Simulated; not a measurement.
# EuNbO3, r2SCAN: a self-consistent calculation at fixed positions

Program: an electronic-structure code (development build), plane waves with its own PAW datasets. The cell matches entry 1561463 of the Crystallography Open Database, at 1.013 times its volume per atom.

## Input

Lengths are in Å, energies in eV and positions fractional. Keys for the starting density, mixing and convergence are left out.

```yaml
crystal:
  lattice:
    - [4.045167, 0.0, 0.0]
    - [0.0, 4.045167, 0.0]
    - [0.0, 0.0, 4.045167]
  atoms:
    - { symbol: Eu, position: [0.5, 0.5, 0.5] }
    - { symbol: Nb, position: [0.0, 0.0, 0.0] }
    - { symbol: O, position: [0.5, 0.0, 0.0] }
    - { symbol: O, position: [0.0, 0.5, 0.0] }
    - { symbol: O, position: [0.0, 0.0, 0.5] }
kpoints:
  mp_grid: { grid: [5, 5, 5], shift: [0.0, 0.0, 0.0] }
magnetization:
  spin_polarized: false
scf:
  occupations: { method: gaussian, width: 0.0165 }
  lower_state_search: standard
hamiltonian:
  pseudopotentials: { kind: paw }
  xc: r2scan
basis:
  ecutwfc: 500
```

## Result

- Free energy: -15049.2689 eV per cell, -3009.8538 eV per atom (its zero depends on the PAW datasets)
- Energy extrapolated to zero smearing: -15049.2681 eV per cell
- Valence electrons: 48
- k-points at the start of the run: 63 (the crystal's symmetry wasn't imposed)
- Spin: not polarised

Electrons near each atom are the smooth valence density's integral over a sphere (radii in Å: Eu 1.40, Nb 1.40, O 0.95). The spheres may overlap, only waves up to 11 Å⁻¹ are summed, and the values aren't ionic charges.

| Atom | Electrons |
|---|---|
| Eu 1 | 14.69 |
| Nb 2 | 12.00 |
| O 3 | 5.78 |
| O 4 | 5.78 |
| O 5 | 5.78 |

Long-wave Fourier components of the smooth valence density, as its integral over the cell times exp(-iG·r), in electrons:

| h k l | d, Å | Re | Im |
|---|---|---|---|
| 0 0 1 | 4.045 | 1.92 | 0.00 |
| 0 1 0 | 4.045 | 1.92 | 0.00 |
| 1 0 0 | 4.045 | 1.92 | 0.00 |
| 0 1 1 | 2.860 | 11.3 | 0.00 |
| 0 1 -1 | 2.860 | 11.3 | 0.00 |
| 1 0 1 | 2.860 | 11.3 | 0.00 |
| 1 0 -1 | 2.860 | 11.3 | 0.00 |
| 1 1 0 | 2.860 | 11.3 | 0.00 |
| 1 -1 0 | 2.860 | 11.3 | 0.00 |
| 1 1 1 | 2.336 | -13.7 | 0.00 |
| 1 1 -1 | 2.336 | -13.7 | 0.00 |
| 1 -1 1 | 2.336 | -13.7 | 0.00 |
| 1 -1 -1 | 2.336 | -13.7 | 0.00 |
| 0 0 2 | 2.023 | 19.2 | 0.00 |

This state isn't known to be the ground state.
